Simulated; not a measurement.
# Cu6P2S8, a composed functional: a self-consistent calculation at fixed positions

Program: an electronic-structure code (development build), plane waves with its own PAW datasets. The cell is a slab in vacuum. It was generated, and needn't be a real material.

## Input

Lengths are in Å, energies in eV and positions fractional. Keys for the starting density, mixing and convergence are left out.

```yaml
crystal:
  lattice:
    - [6.29257, 0.0, 0.0]
    - [-0.594603, -9.540701, 0.0]
    - [0.0, 0.0, 21.0879571]
  atoms:
    - { symbol: Cu, position: [0.059971, 0.447775, 0.55052195], spin: 1.0 }
    - { symbol: Cu, position: [0.565427, 0.729383, 0.40796097], spin: -1.0 }
    - { symbol: Cu, position: [0.098725, 0.156337, 0.44276906], spin: 1.0 }
    - { symbol: Cu, position: [0.563042, 0.022574, 0.50353065], spin: -1.0 }
    - { symbol: P, position: [0.557192, 0.663841, 0.57667081], spin: 0.0 }
    - { symbol: P, position: [0.045964, 0.095904, 0.59636531], spin: 0.0 }
    - { symbol: Cu, position: [0.108342, 0.774145, 0.50592922], spin: 1.0 }
    - { symbol: Cu, position: [0.595427, 0.362651, 0.46000488], spin: -1.0 }
    - { symbol: S, position: [0.225694, 0.637056, 0.58423136], spin: 0.0 }
    - { symbol: S, position: [0.707599, 0.103597, 0.59692634], spin: 0.0 }
    - { symbol: S, position: [0.685845, 0.788939, 0.50778764], spin: 0.0 }
    - { symbol: S, position: [0.225508, 0.387994, 0.45684408], spin: 0.0 }
    - { symbol: S, position: [0.190182, 0.73519, 0.40307366], spin: 0.0 }
    - { symbol: S, position: [0.657223, 0.437044, 0.55287628], spin: 0.0 }
    - { symbol: S, position: [0.169636, 0.026141, 0.51789286], spin: 0.0 }
    - { symbol: S, position: [0.710506, 0.145077, 0.43947718], spin: 0.0 }
kpoints:
  mp_grid: { grid: [3, 2, 1], shift: [0.5, 0.5, 0.0] }
magnetization:
  spin_polarized: true
scf:
  occupations: { method: fermi_dirac, width: 0.0138 }
hamiltonian:
  pseudopotentials: { kind: paw }
  xc: { exchange: { rpbe: 0.51, b88: 0.49 }, correlation: pbe }
efield:
  axis: 3
  dipole_correction: true
basis:
  ecutwfc: 420
```

## Result

- Free energy: -48551.2411 eV per cell, -3034.4526 eV per atom (its zero depends on the PAW datasets)
- Energy extrapolated to zero smearing: -48551.2378 eV per cell
- Valence electrons: 172
- k-points at the start of the run: 3
- Spin: collinear
- Total spin moment of the cell: about 1.3 μB

Electrons near each atom are the smooth valence density's integral over a sphere (radii in Å: Cu 1.40, P 1.39, S 1.32). The spheres may overlap, only waves up to 11 Å⁻¹ are summed, and the values aren't ionic charges. The spin moments are the program's own, from other spheres that don't overlap.

| Atom | Electrons | Spin moment, μB |
|---|---|---|
| Cu 1 | 18.46 | 0.06 |
| Cu 2 | 18.18 | 0.12 |
| Cu 3 | 18.58 | 0.06 |
| Cu 4 | 18.91 | -0.06 |
| P 5 | 4.84 | 0.02 |
| P 6 | 4.73 | 0.01 |
| Cu 7 | 18.52 | 0.13 |
| Cu 8 | 18.61 | 0.04 |
| S 9 | 5.54 | 0.05 |
| S 10 | 5.27 | -0.02 |
| S 11 | 5.54 | 0.03 |
| S 12 | 5.22 | 0.16 |
| S 13 | 5.12 | 0.35 |
| S 14 | 5.34 | 0.02 |
| S 15 | 5.76 | 0.01 |
| S 16 | 5.51 | -0.04 |

Long-wave Fourier components of the smooth valence density, as its integral over the cell times exp(-iG·r), in electrons:

| h k l | d, Å | Re | Im |
|---|---|---|---|
| 0 0 1 | 21.088 | -159 | -7.50 |
| 0 0 2 | 10.544 | 124 | 13.5 |
| 0 1 0 | 9.541 | 1.92 | 0.59 |
| 0 1 1 | 8.693 | 0.49 | -2.25 |
| 0 1 -1 | 8.693 | -5.29 | 4.39 |
| 0 1 2 | 7.074 | 1.85 | 1.94 |
| 0 1 -2 | 7.074 | 6.14 | -11.9 |
| 0 0 3 | 7.029 | -79.9 | -16.6 |
| 1 0 0 | 6.280 | -3.90 | -4.38 |
| 1 0 1 | 6.019 | 4.13 | 15.6 |
| 1 0 -1 | 6.019 | 1.43 | -6.63 |
| 0 1 3 | 5.659 | -10.8 | -2.04 |
| 0 1 -3 | 5.659 | -3.18 | 18.9 |
| 1 -1 0 | 5.402 | -12.3 | 12.1 |

This state isn't known to be the ground state.
